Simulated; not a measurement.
# Ce2, r2SCAN: a self-consistent calculation at fixed positions

Program: an electronic-structure code (development build), plane waves with its own PAW datasets. The cell is strained, with displaced atoms. It was generated, and needn't be a real material.

## Input

Lengths are in Å, energies in eV and positions fractional. Keys for the starting density, mixing and convergence are left out.

```yaml
crystal:
  lattice:
    - [1.5892459, 2.91159397, -0.01198464]
    - [1.51038475, -2.87097529, 0.04342637]
    - [-0.05331069, 0.04839124, -5.15301197]
  atoms:
    - { symbol: Ce, position: [0.08783865, 0.86434372, 0.75455923] }
    - { symbol: Ce, position: [0.8876409, 0.09825659, 0.24422221] }
kpoints:
  mp_grid: { grid: [6, 7, 4], shift: [0.0, 0.0, 0.0] }
magnetization:
  spin_polarized: false
scf:
  occupations: { method: tetrahedron }
  lower_state_search: standard
hamiltonian:
  pseudopotentials: { kind: paw }
  xc: r2scan
basis:
  ecutwfc: 500
```

## Result

- Free energy: -13179.2307 eV per cell, -6589.6153 eV per atom (its zero depends on the PAW datasets)
- Valence electrons: 24
- k-points at the start of the run: 86
- Spin: not polarised

Electrons near each atom are the smooth valence density's integral over a sphere (radii in Å: Ce 1.40). The spheres may overlap, only waves up to 11 Å⁻¹ are summed, and the values aren't ionic charges.

| Atom | Electrons |
|---|---|
| Ce 1 | 9.82 |
| Ce 2 | 9.82 |

Long-wave Fourier components of the smooth valence density, as its integral over the cell times exp(-iG·r), in electrons:

| h k l | d, Å | Re | Im |
|---|---|---|---|
| 0 0 1 | 5.152 | 0.58 | 0.00 |
| 1 -1 0 | 2.890 | 1.81 | -0.07 |
| 1 0 0 | 2.762 | 6.30 | 0.49 |
| 0 1 0 | 2.700 | 5.49 | 0.65 |
| 0 0 2 | 2.576 | -6.52 | -0.05 |
| 1 -1 1 | 2.542 | 6.22 | -0.23 |
| 1 -1 -1 | 2.500 | -5.85 | 0.26 |
| 1 0 -1 | 2.444 | -3.17 | -0.23 |
| 1 0 1 | 2.425 | 3.45 | 0.28 |
| 0 1 -1 | 2.419 | 3.86 | 0.44 |
| 0 1 1 | 2.365 | -3.32 | -0.41 |
| 1 -1 2 | 1.942 | -0.31 | 0.01 |
| 1 -1 -2 | 1.905 | -0.52 | 0.03 |
| 1 0 -2 | 1.893 | -1.76 | -0.12 |

This state isn't known to be the ground state.
